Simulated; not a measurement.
# TeF4H, r2SCAN: a self-consistent calculation at fixed positions

Program: an electronic-structure code (development build), plane waves with its own PAW datasets. The system is an isolated atom, molecule or cluster in a periodic box.

## Input

Lengths are in Å, energies in eV and positions fractional. Keys for the starting density, mixing and convergence are left out.

```yaml
crystal:
  lattice:
    - [11.826634, 0.0, 0.0]
    - [0.0, 12.295242, 0.0]
    - [0.0, 0.0, 12.195731]
  atoms:
    - { symbol: Te, position: [0.537976311, 0.490141191, 0.505199993], spin: 0.2 }
    - { symbol: F, position: [0.60491317, 0.388099399, 0.418721016], spin: 0.2 }
    - { symbol: F, position: [0.393197276, 0.468220844, 0.555619128], spin: 0.2 }
    - { symbol: F, position: [0.606802724, 0.611900601, 0.542051472], spin: 0.2 }
    - { symbol: F, position: [0.475533758, 0.554014091, 0.383199167], spin: 0.2 }
    - { symbol: H, position: [0.586566994, 0.427748079, 0.616800833] }
kpoints:
  mp_grid: { grid: [1, 1, 1], shift: [0.0, 0.0, 0.0] }
magnetization:
  spin_polarized: true
scf:
  occupations: { method: gaussian, width: 0.0192 }
hamiltonian:
  pseudopotentials: { kind: paw }
  xc: r2scan
basis:
  ecutwfc: 500
```

## Result

- Free energy: -10244.9236 eV per cell, -1707.4873 eV per atom (its zero depends on the PAW datasets)
- Energy extrapolated to zero smearing: -10244.9236 eV per cell
- Valence electrons: 45
- k-points at the start of the run: 1
- Spin: collinear
- Total spin moment of the cell: about 1.0 μB

Electrons near each atom are the smooth valence density's integral over a sphere (radii in Å: Te 1.40, F 0.96, H 0.66). The spheres may overlap, only waves up to 11 Å⁻¹ are summed, and the values aren't ionic charges. The spin moments are the program's own, from other spheres that don't overlap.

| Atom | Electrons | Spin moment, μB |
|---|---|---|
| Te 1 | 15.60 | 0.07 |
| F 2 | 6.79 | 0.09 |
| F 3 | 6.78 | 0.06 |
| F 4 | 6.84 | 0.07 |
| F 5 | 6.79 | 0.14 |
| H 6 | 0.71 | 0.17 |

Long-wave Fourier components of the smooth valence density, as its integral over the cell times exp(-iG·r), in electrons:

| h k l | d, Å | Re | Im |
|---|---|---|---|
| 0 1 0 | 12.295 | -39.9 | -0.42 |
| 0 0 1 | 12.196 | -40.2 | -2.79 |
| 1 0 0 | 11.827 | -38.6 | 7.19 |
| 0 1 1 | 8.659 | 34.7 | 2.59 |
| 0 1 -1 | 8.659 | 36.7 | -1.86 |
| 1 1 0 | 8.524 | 34.4 | -4.99 |
| 1 -1 0 | 8.524 | 34.6 | -5.10 |
| 1 0 1 | 8.490 | 35.7 | -3.69 |
| 1 0 -1 | 8.490 | 33.2 | -9.72 |
| 1 1 1 | 6.986 | -31.0 | -0.29 |
| 1 1 -1 | 6.986 | -29.8 | 9.56 |
| 1 -1 1 | 6.986 | -32.8 | 4.81 |
| 1 -1 -1 | 6.986 | -29.8 | 4.97 |
| 0 2 0 | 6.148 | 27.2 | 0.81 |

This state isn't known to be the ground state.
